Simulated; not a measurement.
# MgF3Ti, r2SCAN0: a self-consistent calculation at fixed positions

Program: an electronic-structure code (development build), plane waves with its own PAW datasets. The cell is a known structure type with other elements put in, at an estimated volume. It was generated, and needn't be a real material.

## Input

Lengths are in Å, energies in eV and positions fractional. Keys for the starting density, mixing and convergence are left out.

```yaml
crystal:
  lattice:
    - [3.72876461, 0.0, 0.0]
    - [0.0, 3.72876461, 0.0]
    - [0.0, 0.0, 3.72876461]
  atoms:
    - { symbol: Mg, position: [0.0, 0.0, 0.0] }
    - { symbol: F, position: [0.0, 0.5, 0.5] }
    - { symbol: F, position: [0.5, 0.0, 0.5] }
    - { symbol: F, position: [0.5, 0.5, 0.0] }
    - { symbol: Ti, position: [0.5, 0.5, 0.5], spin: 1.0 }
kpoints:
  mp_grid: { grid: [3, 3, 3], shift: [0, 0, 0] }
magnetization:
  spin_polarized: true
scf:
  occupations: { method: fermi_dirac }
hamiltonian:
  pseudopotentials: { kind: paw }
  xc: r2scan0
basis:
  ecutwfc: 500
```

## Result

The hybrid ran on the mesh above. Its free energy and density were then corrected to a 5×5×5 mesh, by adding the change that an r2SCAN run showed between the two meshes.

- Free energy: -6858.4928 eV per cell, -1371.6986 eV per atom (its zero depends on the PAW datasets)
- Valence electrons: 43
- Spin: collinear
- Total spin moment of the cell: about 2.4 μB

Electrons near each atom are the smooth valence density's integral over a sphere (radii in Å: Mg 1.40, F 0.96, Ti 1.40). The spheres may overlap, only waves up to 11 Å⁻¹ are summed, and the values aren't ionic charges. The spin moments are the program's own, from other spheres that don't overlap.

| Atom | Electrons | Spin moment, μB |
|---|---|---|
| Mg 1 | 8.87 | 0.29 |
| F 2 | 6.91 | 0.08 |
| F 3 | 6.92 | 0.09 |
| F 4 | 6.91 | 0.08 |
| Ti 5 | 12.95 | 1.08 |

Long-wave Fourier components of the smooth valence density, as its integral over the cell times exp(-iG·r), in electrons:

| h k l | d, Å | Re | Im |
|---|---|---|---|
| 0 0 1 | 3.729 | -6.76 | 0.00 |
| 0 1 0 | 3.729 | -6.74 | 0.00 |
| 1 0 0 | 3.729 | -6.76 | 0.00 |
| 0 1 1 | 2.637 | 8.32 | 0.00 |
| 0 1 -1 | 2.637 | 8.20 | 0.00 |
| 1 0 1 | 2.637 | 8.19 | 0.00 |
| 1 0 -1 | 2.637 | 8.36 | 0.00 |
| 1 1 0 | 2.637 | 8.20 | 0.00 |
| 1 -1 0 | 2.637 | 8.32 | 0.00 |
| 1 1 1 | 2.153 | 13.7 | 0.00 |
| 1 1 -1 | 2.153 | 13.6 | 0.00 |
| 1 -1 1 | 2.153 | 13.7 | 0.00 |
| 1 -1 -1 | 2.153 | 13.6 | 0.00 |
| 0 0 2 | 1.864 | 21.2 | 0.00 |

This state isn't known to be the ground state. A hybrid can settle in a wrong state on a partly filled d or f shell, so these values are doubtful.
